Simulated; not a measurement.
# Pt6Gd2, PBE +U: a self-consistent calculation at fixed positions

Program: an electronic-structure code (development build), plane waves with its own PAW datasets. The cell is strained, with displaced atoms. It was generated, and needn't be a real material.

## Input

Lengths are in Å, energies in eV and positions fractional. Keys for the starting density, mixing and convergence are left out.

```yaml
crystal:
  lattice:
    - [4.285636, -0.029866, -4.206886]
    - [0.008255, 4.20534, 0.038122]
    - [4.166075, 0.046377, 4.087325]
  atoms:
    - { symbol: Pt, position: [0.262158, 0.523945, 0.769868] }
    - { symbol: Pt, position: [0.780317, 0.506377, 0.293933] }
    - { symbol: Pt, position: [0.018419, 0.972673, 0.486809] }
    - { symbol: Pt, position: [0.490004, 0.98469, 0.005055] }
    - { symbol: Pt, position: [0.241416, 0.553956, 0.247703] }
    - { symbol: Pt, position: [0.724757, 0.480089, 0.743094] }
    - { symbol: Gd, position: [0.973239, 0.060386, 0.01228], spin: 7.0 }
    - { symbol: Gd, position: [0.497054, 0.004188, 0.486419], spin: 7.0 }
kpoints:
  mp_grid: { grid: [3, 4, 3], shift: [0.5, 0.5, 0.0] }
magnetization:
  spin_polarized: true
scf:
  occupations: { method: fermi_dirac }
hamiltonian:
  pseudopotentials: { kind: paw }
  xc: pbe
  hubbard:
    projectors: all-electron-ortho-atomic
    sites: [{ species: Gd, l: f, u_eff: 4.19 }]
basis:
  ecutwfc: 420
```

## Result

- Free energy: -93808.5331 eV per cell, -11726.0666 eV per atom (its zero depends on the PAW datasets)
- Energy extrapolated to zero smearing: -93808.4454 eV per cell
- Valence electrons: 144
- k-points at the start of the run: 18
- Spin: collinear
- Total spin moment of the cell: about 14.1 μB

Electrons near each atom are the smooth valence density's integral over a sphere (radii in Å: Pt 1.40, Gd 1.40). The spheres may overlap, only waves up to 11 Å⁻¹ are summed, and the values aren't ionic charges. The spin moments are the program's own, from other spheres that don't overlap.

| Atom | Electrons | Spin moment, μB |
|---|---|---|
| Pt 1 | 16.92 | -0.03 |
| Pt 2 | 17.05 | -0.03 |
| Pt 3 | 17.01 | -0.03 |
| Pt 4 | 16.95 | -0.03 |
| Pt 5 | 17.02 | -0.03 |
| Pt 6 | 16.97 | -0.03 |
| Gd 7 | 15.89 | 6.98 |
| Gd 8 | 15.92 | 6.99 |

Long-wave Fourier components of the smooth valence density, as the integral over the cell of the density times exp(-iG·r), in electrons:

| h k l | d, Å | Re | Im |
|---|---|---|---|
| 1 0 0 | 6.004 | -0.16 | -0.94 |
| 0 0 1 | 5.835 | -2.71 | -3.79 |
| 1 0 1 | 4.224 | -2.76 | -10.1 |
| 0 1 0 | 4.205 | -1.35 | 3.89 |
| 1 0 -1 | 4.145 | -1.36 | 4.00 |
| 1 -1 0 | 3.461 | -9.24 | 1.65 |
| 0 1 1 | 3.437 | 5.60 | -8.72 |
| 1 1 0 | 3.428 | 6.68 | -3.60 |
| 0 1 -1 | 3.386 | -2.56 | -0.59 |
| 2 0 0 | 3.002 | -0.39 | 3.79 |
| 1 1 1 | 2.987 | -0.18 | 4.53 |
| 1 -1 -1 | 2.979 | -1.67 | 9.18 |
| 1 -1 1 | 2.974 | -1.81 | 19.0 |
| 1 1 -1 | 2.925 | -0.10 | -3.99 |

This state isn't known to be the ground state.
